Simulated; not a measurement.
# BeCaF6, a composed functional: a self-consistent calculation at fixed positions

Program: an electronic-structure code (development build), plane waves with its own PAW datasets. The cell is a known structure type with other elements put in, then strained and with its atoms displaced. It was generated, and needn't be a real material.

## Input

Lengths are in Å, energies in eV and positions fractional. Keys for the starting density, mixing and convergence are left out.

```yaml
crystal:
  lattice:
    - [2.662357, 4.573329, 0.05525]
    - [-2.558686, 4.513475, -0.031562]
    - [0.042196, -3.016844, 4.542757]
  atoms:
    - { symbol: Be, position: [0.994759, 0.016142, 0.006211] }
    - { symbol: Ca, position: [0.507668, 0.479326, 0.493594] }
    - { symbol: F, position: [0.228075, 0.625725, 0.780738] }
    - { symbol: F, position: [0.922703, 0.217201, 0.778801] }
    - { symbol: F, position: [0.623202, 0.926991, 0.780449] }
    - { symbol: F, position: [0.782442, 0.37022, 0.228298] }
    - { symbol: F, position: [0.074, 0.790077, 0.237707] }
    - { symbol: F, position: [0.376509, 0.077677, 0.228621] }
kpoints:
  mp_grid: { grid: [3, 3, 2], shift: [0, 0, 0] }
magnetization:
  spin_polarized: false
scf:
  occupations: { method: fermi_dirac }
hamiltonian:
  pseudopotentials: { kind: paw }
  xc:
    exchange: hjs_pbesol
    correlation: pbesol
    exx: { coeff: 0.205, omega: 0.197 }
basis:
  ecutwfc: 420
```

## Result

The hybrid ran on the mesh above. Its free energy and density were then corrected to a 4×4×4 mesh, by adding the change that a PBEsol run showed between the two meshes.

- Free energy: -6703.9639 eV per cell, -837.9955 eV per atom (its zero depends on the PAW datasets)
- Valence electrons: 54
- k-points at the start of the run: 10
- Spin: not polarised

Electrons near each atom are the smooth valence density's integral over a sphere (radii in Å: Be 1.31, Ca 1.40, F 0.96). The spheres may overlap, only waves up to 11 Å⁻¹ are summed, and the values aren't ionic charges.

| Atom | Electrons |
|---|---|
| Be 1 | 2.53 |
| Ca 2 | 8.62 |
| F 3 | 6.58 |
| F 4 | 6.61 |
| F 5 | 6.56 |
| F 6 | 6.63 |
| F 7 | 6.56 |
| F 8 | 6.61 |

Long-wave Fourier components of the smooth valence density, as its integral over the cell times exp(-iG·r), in electrons:

| h k l | d, Å | Re | Im |
|---|---|---|---|
| 0 0 1 | 4.549 | -0.64 | -0.54 |
| 1 0 0 | 4.375 | -2.00 | 0.42 |
| 1 1 -1 | 4.304 | -1.77 | -0.56 |
| 0 1 0 | 4.224 | -0.95 | -1.37 |
| 0 1 -1 | 3.792 | 10.2 | 0.60 |
| 1 1 0 | 3.789 | 10.6 | 0.37 |
| 1 0 -1 | 3.743 | 9.47 | 0.13 |
| 1 0 1 | 2.776 | 4.08 | -0.27 |
| 1 1 -2 | 2.722 | 4.29 | -0.40 |
| 0 1 1 | 2.680 | 3.93 | 0.31 |
| 2 1 -1 | 2.645 | -8.21 | -0.19 |
| 1 -1 0 | 2.609 | -8.71 | -0.61 |
| 1 2 -1 | 2.594 | -9.78 | 0.56 |
| 0 1 -2 | 2.359 | -6.90 | -0.25 |

This state isn't known to be the ground state.
